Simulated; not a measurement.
# Pd2Co2O4, a composed functional: a self-consistent calculation at fixed positions

Program: an electronic-structure code (development build), plane waves with its own PAW datasets. The cell is a slab in vacuum. It was generated, and needn't be a real material.

## Input

Lengths are in Å, energies in eV and positions fractional. Keys for the starting density, mixing and convergence are left out.

```yaml
crystal:
  lattice:
    - [6.087296, 0.0, 0.0]
    - [-0.605572, -2.778351, 0.0]
    - [0.0, 0.0, 12.691985]
  atoms:
    - { symbol: Pd, position: [0.982858, 0.133584, 0.055123], spin: 1.0 }
    - { symbol: Pd, position: [0.924551, 0.641242, 0.249845], spin: 1.0 }
    - { symbol: Co, position: [0.472081, 0.849718, 0.154839], spin: 3.0 }
    - { symbol: Co, position: [0.371531, 0.315029, 0.347822], spin: 3.0 }
    - { symbol: O, position: [0.305087, 0.244571, 0.091456] }
    - { symbol: O, position: [0.272912, 0.723694, 0.265952] }
    - { symbol: O, position: [0.659651, 0.979899, 0.03536] }
    - { symbol: O, position: [0.608927, 0.441477, 0.230606] }
kpoints:
  mp_grid: { grid: [3, 6, 1], shift: [0.5, 0.5, 0.0] }
magnetization:
  spin_polarized: true
scf:
  occupations: { method: fermi_dirac, width: 0.0486 }
hamiltonian:
  pseudopotentials: { kind: paw }
  xc: { exchange: r2scan, correlation: pbesol }
basis:
  ecutwfc: 500
```

## Result

- Free energy: -26531.4341 eV per cell, -3316.4293 eV per atom (its zero depends on the PAW datasets)
- Energy extrapolated to zero smearing: -26531.4138 eV per cell
- Valence electrons: 94
- k-points at the start of the run: 9
- Spin: collinear
- Total spin moment of the cell: about 1.3 μB

Electrons near each atom are the smooth valence density's integral over a sphere (radii in Å: Pd 1.40, Co 1.39, O 0.95). The spheres may overlap, only waves up to 11 Å⁻¹ are summed, and the values aren't ionic charges. The spin moments are the program's own, from other spheres that don't overlap.

| Atom | Electrons | Spin moment, μB |
|---|---|---|
| Pd 1 | 17.37 | -0.34 |
| Pd 2 | 17.40 | -0.09 |
| Co 3 | 18.04 | -0.20 |
| Co 4 | 16.84 | 2.12 |
| O 5 | 5.68 | -0.24 |
| O 6 | 5.85 | 0.18 |
| O 7 | 5.53 | -0.55 |
| O 8 | 5.82 | 0.04 |

Long-wave Fourier components of the smooth valence density, as its integral over the cell times exp(-iG·r), in electrons:

| h k l | d, Å | Re | Im |
|---|---|---|---|
| 0 0 1 | 12.692 | 27.2 | -67.0 |
| 0 0 2 | 6.346 | -18.3 | -18.0 |
| 1 0 0 | 5.948 | -6.02 | -7.36 |
| 1 0 1 | 5.386 | -0.14 | 15.9 |
| 1 0 -1 | 5.386 | 14.3 | -0.95 |
| 1 0 2 | 4.340 | 15.6 | 1.10 |
| 1 0 -2 | 4.340 | 0.37 | 4.63 |
| 0 0 3 | 4.231 | 9.99 | -3.40 |
| 1 0 3 | 3.447 | 1.52 | -0.26 |
| 1 0 -3 | 3.447 | 17.5 | -9.70 |
| 0 0 4 | 3.173 | 3.16 | -17.9 |
| 2 0 0 | 2.974 | 20.5 | 24.4 |
| 2 0 1 | 2.895 | 34.4 | -18.5 |
| 2 0 -1 | 2.895 | -8.12 | 9.38 |

This state isn't known to be the ground state.
